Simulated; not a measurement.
# OC3F2H2, r2SCAN: a self-consistent calculation at fixed positions

Program: an electronic-structure code (development build), plane waves with its own PAW datasets. The system is an isolated atom, molecule or cluster in a periodic box.

## Input

Lengths are in Å, energies in eV and positions fractional. Keys for the starting density, mixing and convergence are left out.

```yaml
crystal:
  lattice:
    - [13.833945, 0.0, 0.0]
    - [0.0, 12.831764, 0.0]
    - [0.0, 0.0, 12.696901]
  atoms:
    - { symbol: O, position: [0.542083878, 0.472095805, 0.406501006] }
    - { symbol: C, position: [0.472596422, 0.43884113, 0.481508606] }
    - { symbol: C, position: [0.416073972, 0.414285594, 0.550153185] }
    - { symbol: C, position: [0.588515111, 0.561383294, 0.446573618] }
    - { symbol: F, position: [0.351795421, 0.379271192, 0.616700287] }
    - { symbol: H, position: [0.535547243, 0.620728808, 0.465529584] }
    - { symbol: F, position: [0.648204579, 0.533245564, 0.528628368] }
    - { symbol: H, position: [0.633273357, 0.59699637, 0.383299713] }
kpoints:
  mp_grid: { grid: [1, 1, 1], shift: [0.0, 0.0, 0.0] }
magnetization:
  spin_polarized: false
scf:
  occupations: { method: cold, width: 0.0171 }
  lower_state_search: "off"
hamiltonian:
  pseudopotentials: { kind: paw }
  xc: r2scan
basis:
  ecutwfc: 500
```

## Result

- Free energy: -2968.4144 eV per cell, -371.0518 eV per atom (its zero depends on the PAW datasets)
- Energy extrapolated to zero smearing: -2968.4144 eV per cell
- Valence electrons: 34
- k-points at the start of the run: 1
- Spin: not polarised

Electrons near each atom are the smooth valence density's integral over a sphere (radii in Å: O 0.95, C 1.06, F 0.96, H 0.66). The spheres may overlap, only waves up to 11 Å⁻¹ are summed, and the values aren't ionic charges.

| Atom | Electrons |
|---|---|
| O 1 | 5.93 |
| C 2 | 4.65 |
| C 3 | 4.98 |
| C 4 | 5.01 |
| F 5 | 6.85 |
| H 6 | 0.90 |
| F 7 | 6.84 |
| H 8 | 0.87 |

Long-wave Fourier components of the smooth valence density, as its integral over the cell times exp(-iG·r), in electrons:

| h k l | d, Å | Re | Im |
|---|---|---|---|
| 1 0 0 | 13.834 | -26.0 | 1.93 |
| 0 1 0 | 12.832 | -29.6 | -5.23 |
| 0 0 1 | 12.697 | -29.6 | 1.27 |
| 1 1 0 | 9.408 | 15.7 | 0.65 |
| 1 -1 0 | 9.408 | 29.9 | -7.14 |
| 1 0 1 | 9.354 | 27.9 | -2.04 |
| 1 0 -1 | 9.354 | 17.7 | -3.49 |
| 0 1 1 | 9.025 | 29.6 | 3.71 |
| 0 1 -1 | 9.025 | 22.3 | 4.04 |
| 1 1 1 | 7.559 | -20.2 | -3.21 |
| 1 1 -1 | 7.559 | -8.23 | 4.59 |
| 1 -1 1 | 7.559 | -27.5 | 7.99 |
| 1 -1 -1 | 7.559 | -24.2 | 5.44 |
| 2 0 0 | 6.917 | 8.40 | -3.03 |

This state isn't known to be the ground state.
